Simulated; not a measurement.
# K2Cr2F12Cs4, PBE: a self-consistent calculation at fixed positions

Program: an electronic-structure code (development build), plane waves with its own PAW datasets. The cell is a slab in vacuum. It was generated, and needn't be a real material.

## Input

Lengths are in Å, energies in eV and positions fractional. Keys for the starting density, mixing and convergence are left out.

```yaml
crystal:
  lattice:
    - [9.121756, 0.0, 0.0]
    - [0.051769, -6.321142, 0.0]
    - [0.0, 0.0, 14.615033]
  atoms:
    - { symbol: K, position: [0.103858, 0.61467, 0.174027] }
    - { symbol: K, position: [0.628329, 0.107195, 0.378254] }
    - { symbol: Cr, position: [0.616281, 0.628054, 0.173241] }
    - { symbol: Cr, position: [0.117648, 0.10582, 0.386316] }
    - { symbol: F, position: [0.60977, 0.835756, 0.072252] }
    - { symbol: F, position: [0.11946, 0.31847, 0.2806] }
    - { symbol: F, position: [0.837027, 0.619344, 0.162929] }
    - { symbol: F, position: [0.349332, 0.111707, 0.400895] }
    - { symbol: F, position: [0.125867, 0.905577, 0.041172] }
    - { symbol: F, position: [0.617917, 0.423865, 0.267496] }
    - { symbol: F, position: [0.396071, 0.613707, 0.177287] }
    - { symbol: F, position: [0.863121, 0.11055, 0.380288] }
    - { symbol: F, position: [0.099098, 0.313246, 0.0533] }
    - { symbol: F, position: [0.60145, 0.844368, 0.248655] }
    - { symbol: F, position: [0.602926, 0.391538, 0.065352] }
    - { symbol: F, position: [0.113927, 0.895828, 0.280133] }
    - { symbol: Cs, position: [0.8458, 0.092647, 0.167599] }
    - { symbol: Cs, position: [0.362652, 0.627219, 0.383962] }
    - { symbol: Cs, position: [0.370838, 0.109027, 0.170301] }
    - { symbol: Cs, position: [0.865149, 0.590093, 0.37971] }
kpoints:
  mp_grid: { grid: [2, 3, 1], shift: [0.0, 0.5, 0.0] }
magnetization:
  spin_polarized: false
scf:
  occupations: { method: fermi_dirac }
  lower_state_search: "off"
hamiltonian:
  pseudopotentials: { kind: paw }
  xc: pbe
basis:
  ecutwfc: 420
```

## Result

- Free energy: -42222.0156 eV per cell, -2111.1008 eV per atom (its zero depends on the PAW datasets)
- Energy extrapolated to zero smearing: -42221.5093 eV per cell
- Valence electrons: 166
- k-points at the start of the run: 4
- Spin: not polarised

Electrons near each atom are the smooth valence density's integral over a sphere (radii in Å: K 1.40, Cr 1.40, F 0.96, Cs 1.40). The spheres may overlap, only waves up to 11 Å⁻¹ are summed, and the values aren't ionic charges.

| Atom | Electrons |
|---|---|
| K 1 | 7.93 |
| K 2 | 7.98 |
| Cr 3 | 14.07 |
| Cr 4 | 13.00 |
| F 5 | 6.61 |
| F 6 | 6.66 |
| F 7 | 6.66 |
| F 8 | 6.66 |
| F 9 | 6.52 |
| F 10 | 6.72 |
| F 11 | 6.66 |
| F 12 | 6.69 |
| F 13 | 6.53 |
| F 14 | 6.77 |
| F 15 | 6.58 |
| F 16 | 6.67 |
| Cs 17 | 6.70 |
| Cs 18 | 6.68 |
| Cs 19 | 6.69 |
| Cs 20 | 6.68 |

Long-wave Fourier components of the smooth valence density, as its integral over the cell times exp(-iG·r), in electrons:

| h k l | d, Å | Re | Im |
|---|---|---|---|
| 0 0 1 | 14.615 | 9.04 | -119 |
| 1 0 0 | 9.121 | -1.95 | 1.72 |
| 1 0 1 | 7.738 | -2.46 | 11.1 |
| 1 0 -1 | 7.738 | -11.2 | 2.98 |
| 0 0 2 | 7.308 | -26.6 | -3.84 |
| 0 1 0 | 6.321 | 3.97 | 1.54 |
| 0 1 1 | 5.802 | -11.7 | 18.1 |
| 0 1 -1 | 5.802 | -22.1 | 15.0 |
| 1 0 2 | 5.703 | 18.6 | 6.95 |
| 1 0 -2 | 5.703 | -5.89 | -20.6 |
| 1 1 0 | 5.216 | 2.48 | -25.3 |
| 1 -1 0 | 5.176 | 22.0 | 0.75 |
| 1 1 1 | 4.912 | -18.6 | -4.22 |
| 1 1 -1 | 4.912 | 16.3 | -1.86 |

This state isn't known to be the ground state.
